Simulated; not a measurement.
# Cu2F4, a composed functional: a self-consistent calculation at fixed positions

Program: an electronic-structure code (development build), plane waves with its own PAW datasets. The cell matches entry 9009094 of the Crystallography Open Database, at 1.039 times its volume per atom.

## Input

Lengths are in Å, energies in eV and positions fractional. Keys for the starting density, mixing and convergence are left out.

```yaml
crystal:
  lattice:
    - [4.64940666, 0.0, 0.0]
    - [0.0, 4.59875953, 0.0]
    - [-0.39061094, 0.0, 3.3402087]
  atoms:
    - { symbol: Cu, position: [0.0, 0.0, 0.0], spin: 1.0 }
    - { symbol: Cu, position: [0.5, 0.5, 0.5], spin: -1.0 }
    - { symbol: F, position: [0.3, 0.3, 0.044], spin: 0.0 }
    - { symbol: F, position: [0.2, 0.8, 0.456], spin: 0.0 }
    - { symbol: F, position: [0.7, 0.7, 0.956], spin: 0.0 }
    - { symbol: F, position: [0.8, 0.2, 0.544], spin: 0.0 }
kpoints:
  mp_grid: { grid: [4, 4, 5], shift: [0, 0, 0] }
magnetization:
  spin_polarized: true
scf:
  occupations: { method: fermi_dirac }
hamiltonian:
  pseudopotentials: { kind: paw }
  xc: { preset: r2scan0, exx: 0.257 }
basis:
  ecutwfc: 500
```

## Result

- Free energy: -16496.0309 eV per cell, -2749.3385 eV per atom (its zero depends on the PAW datasets)
- Energy extrapolated to zero smearing: -16496.0309 eV per cell
- Valence electrons: 66
- k-points at the start of the run: 42
- Spin: collinear
- Total spin moment of the cell: about 0.0 μB

Electrons near each atom are the smooth valence density's integral over a sphere (radii in Å: Cu 1.40, F 0.96). The spheres may overlap, only waves up to 11 Å⁻¹ are summed, and the values aren't ionic charges. The spin moments are the program's own, from other spheres that don't overlap.

| Atom | Electrons | Spin moment, μB |
|---|---|---|
| Cu 1 | 18.61 | 0.86 |
| Cu 2 | 18.61 | -0.86 |
| F 3 | 6.78 | 0.00 |
| F 4 | 6.78 | 0.00 |
| F 5 | 6.78 | 0.00 |
| F 6 | 6.78 | 0.00 |

Long-wave Fourier components of the smooth valence density, as its integral over the cell times exp(-iG·r), in electrons:

| h k l | d, Å | Re | Im |
|---|---|---|---|
| 1 1 0 | 3.259 | 31.8 | 0.00 |
| 1 -1 0 | 3.259 | 31.8 | 0.00 |
| 1 0 -1 | 2.869 | 27.3 | 0.00 |
| 0 1 1 | 2.703 | 21.2 | 0.00 |
| 0 1 -1 | 2.703 | 21.2 | 0.00 |
| 1 0 1 | 2.568 | 15.6 | 0.00 |
| 1 1 -1 | 2.434 | -18.3 | 0.00 |
| 1 -1 -1 | 2.434 | 18.3 | 0.00 |
| 2 0 0 | 2.309 | 10.3 | 0.00 |
| 0 2 0 | 2.299 | 10.3 | 0.00 |
| 1 1 1 | 2.242 | -14.3 | 0.00 |
| 1 -1 1 | 2.242 | 14.3 | 0.00 |
| 2 1 0 | 2.063 | 9.36 | 0.00 |
| 2 -1 0 | 2.063 | -9.36 | 0.00 |

This state isn't known to be the ground state.
